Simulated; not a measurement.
# Si2Ba, PBE with spin-orbit coupling: a self-consistent calculation at fixed positions

Program: an electronic-structure code (development build), plane waves with its own PAW datasets. The cell matches entry 1529990 of the Crystallography Open Database, at 1.019 times its volume per atom.

## Input

Lengths are in Å, energies in eV and positions fractional. Keys for the starting density, mixing and convergence are left out.

```yaml
crystal:
  lattice:
    - [4.41737823, 0.0, 0.0]
    - [-2.20868911, 3.82556023, 0.0]
    - [0.0, 0.0, 4.86012229]
  atoms:
    - { symbol: Si, position: [0.3333, 0.6667, 0.5] }
    - { symbol: Si, position: [0.6666, 0.3333, 0.5] }
    - { symbol: Ba, position: [0.0, 0.0, 0.0] }
kpoints:
  mp_grid: { grid: [5, 5, 4], shift: [0.0, 0.0, 0.5] }
magnetization:
  noncollinear: true
  spin_orbit: true
scf:
  occupations: { method: fermi_dirac }
hamiltonian:
  pseudopotentials: { kind: paw_fr }
  xc: pbe
basis:
  ecutwfc: 420
```

## Result

- Free energy: -7226.9131 eV per cell, -2408.9710 eV per atom (its zero depends on the PAW datasets)
- Energy extrapolated to zero smearing: -7226.8917 eV per cell
- Valence electrons: 18
- k-points at the start of the run: 18
- Spin: spinor wavefunctions, with every site's spin moment under 0.01 μB

Electrons near each atom are the smooth valence density's integral over a sphere (radii in Å: Si 1.40, Ba 1.40). The spheres may overlap, only waves up to 11 Å⁻¹ are summed, and the values aren't ionic charges.

| Atom | Electrons |
|---|---|
| Si 1 | 3.17 |
| Si 2 | 3.17 |
| Ba 3 | 7.39 |

Long-wave Fourier components of the smooth valence density, as its integral over the cell times exp(-iG·r), in electrons:

| h k l | d, Å | Re | Im |
|---|---|---|---|
| 0 0 1 | 4.860 | 1.36 | 0.00 |
| 1 0 0 | 3.826 | 3.08 | 0.00 |
| 1 -1 0 | 3.826 | 3.08 | 0.00 |
| 0 1 0 | 3.826 | 3.08 | 0.00 |
| 1 0 1 | 3.006 | 4.47 | 0.00 |
| 1 0 -1 | 3.006 | 4.47 | 0.00 |
| 1 -1 1 | 3.006 | 4.47 | 0.00 |
| 1 -1 -1 | 3.006 | 4.47 | 0.00 |
| 0 1 1 | 3.006 | 4.47 | 0.00 |
| 0 1 -1 | 3.006 | 4.47 | 0.00 |
| 0 0 2 | 2.430 | 2.72 | 0.00 |
| 2 -1 0 | 2.209 | 1.92 | 0.00 |
| 1 1 0 | 2.209 | 1.92 | 0.00 |
| 1 -2 0 | 2.209 | 1.92 | 0.00 |

This state isn't known to be the ground state.
